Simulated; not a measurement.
# Ir2Si2, PBE: a self-consistent calculation at fixed positions

Program: an electronic-structure code (development build), plane waves with its own PAW datasets. The system is an isolated atom, molecule or cluster in a periodic box.

## Input

Lengths are in Å, energies in eV and positions fractional. Keys for the starting density, mixing and convergence are left out.

```yaml
crystal:
  lattice:
    - [12.536555, 0.0, 0.0]
    - [0.0, 12.44568, 0.0]
    - [0.0, 0.0, 12.006379]
  atoms:
    - { symbol: Ir, position: [0.455751967, 0.602143286, 0.467827049] }
    - { symbol: Si, position: [0.605027271, 0.570607879, 0.5875861] }
    - { symbol: Ir, position: [0.538656894, 0.397856714, 0.531443797] }
    - { symbol: Si, position: [0.394972729, 0.425934181, 0.4124139] }
kpoints:
  mp_grid: { grid: [1, 1, 1], shift: [0.0, 0.0, 0.0] }
magnetization:
  spin_polarized: false
scf:
  occupations: { method: fermi_dirac }
  lower_state_search: "off"
hamiltonian:
  pseudopotentials: { kind: paw }
  xc: pbe
basis:
  ecutwfc: 420
```

## Result

- Free energy: -25132.8792 eV per cell, -6283.2198 eV per atom (its zero depends on the PAW datasets)
- Energy extrapolated to zero smearing: -25132.7453 eV per cell
- Valence electrons: 42
- k-points at the start of the run: 1
- Spin: not polarised

Electrons near each atom are the smooth valence density's integral over a sphere (radii in Å: Ir 1.40, Si 1.40). The spheres may overlap, only waves up to 11 Å⁻¹ are summed, and the values aren't ionic charges.

| Atom | Electrons |
|---|---|
| Ir 1 | 15.78 |
| Si 2 | 3.11 |
| Ir 3 | 15.82 |
| Si 4 | 3.17 |

Long-wave Fourier components of the smooth valence density, as its integral over the cell times exp(-iG·r), in electrons:

| h k l | d, Å | Re | Im |
|---|---|---|---|
| 1 0 0 | 12.537 | -37.6 | -0.56 |
| 0 1 0 | 12.446 | -33.1 | -0.07 |
| 0 0 1 | 12.006 | -38.3 | -0.08 |
| 1 1 0 | 8.832 | 32.5 | 0.56 |
| 1 -1 0 | 8.832 | 26.6 | 0.28 |
| 1 0 1 | 8.671 | 30.9 | 0.57 |
| 1 0 -1 | 8.671 | 38.2 | 0.48 |
| 0 1 1 | 8.641 | 32.3 | 0.11 |
| 0 1 -1 | 8.641 | 28.0 | 0.02 |
| 1 1 1 | 7.115 | -29.7 | -0.60 |
| 1 1 -1 | 7.115 | -30.9 | -0.45 |
| 1 -1 1 | 7.115 | -18.7 | -0.24 |
| 1 -1 -1 | 7.115 | -29.4 | -0.29 |
| 2 0 0 | 6.268 | 27.3 | 0.91 |

This state isn't known to be the ground state.
